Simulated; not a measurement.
# Se4Tl2Fe, a composed functional: a self-consistent calculation at fixed positions

Program: an electronic-structure code (development build), plane waves with its own PAW datasets. The cell is a crystal's, with a point defect. It was generated, and needn't be a real material.

## Input

Lengths are in Å, energies in eV and positions fractional. Keys for the starting density, mixing and convergence are left out.

```yaml
crystal:
  lattice:
    - [-0.098815, 5.425961, -0.059629]
    - [6.245546, -2.820732, 0.01085]
    - [3.493629, 0.007676, -6.401082]
  atoms:
    - { symbol: Se, position: [0.540086, 0.064024, 0.717516] }
    - { symbol: Se, position: [0.468315, 0.940626, 0.286076] }
    - { symbol: Tl, position: [0.174811, 0.337203, 0.392107] }
    - { symbol: Tl, position: [0.802633, 0.657714, 0.617411] }
    - { symbol: Fe, position: [0.746154, 0.998638, 0.00301] }
    - { symbol: Se, position: [0.188865, 0.366418, 0.907162] }
    - { symbol: Se, position: [0.80726, 0.628864, 0.103311] }
kpoints:
  mp_grid: { grid: [4, 4, 3], shift: [0.0, 0.5, 0.5] }
magnetization:
  spin_polarized: false
scf:
  occupations: { method: gaussian, width: 0.1298 }
  lower_state_search: "off"
hamiltonian:
  pseudopotentials: { kind: paw }
  xc: { exchange: r2scan, correlation: pbesol }
basis:
  ecutwfc: 500
```

## Result

- Free energy: -49371.2082 eV per cell, -7053.0297 eV per atom (its zero depends on the PAW datasets)
- Energy extrapolated to zero smearing: -49371.1798 eV per cell
- Valence electrons: 106
- k-points at the start of the run: 24
- Spin: not polarised

Electrons near each atom are the smooth valence density's integral over a sphere (radii in Å: Se 1.40, Tl 1.40, Fe 1.40). The spheres may overlap, only waves up to 11 Å⁻¹ are summed, and the values aren't ionic charges.

| Atom | Electrons |
|---|---|
| Se 1 | 14.85 |
| Se 2 | 14.85 |
| Tl 3 | 11.09 |
| Tl 4 | 11.09 |
| Fe 5 | 15.51 |
| Se 6 | 14.82 |
| Se 7 | 14.79 |

Long-wave Fourier components of the smooth valence density, as its integral over the cell times exp(-iG·r), in electrons:

| h k l | d, Å | Re | Im |
|---|---|---|---|
| 0 0 1 | 6.389 | 15.5 | -0.49 |
| 0 1 1 | 5.712 | 12.5 | -0.17 |
| 0 1 0 | 5.426 | 10.0 | -0.72 |
| 1 -1 0 | 4.934 | -3.97 | 14.7 |
| 1 0 0 | 4.772 | -9.24 | 15.0 |
| 1 -1 -1 | 4.346 | 6.05 | 12.4 |
| 1 0 1 | 4.333 | 4.96 | 12.1 |
| 0 1 2 | 3.619 | 11.8 | -0.59 |
| 1 -1 1 | 3.575 | 6.61 | 12.2 |
| 1 0 -1 | 3.459 | 8.54 | 12.1 |
| 0 1 -1 | 3.405 | -9.19 | -0.04 |
| 1 -2 -1 | 3.329 | -18.7 | 12.2 |
| 1 1 1 | 3.224 | -18.4 | 13.0 |
| 0 0 2 | 3.195 | 0.92 | -0.60 |

This state isn't known to be the ground state.
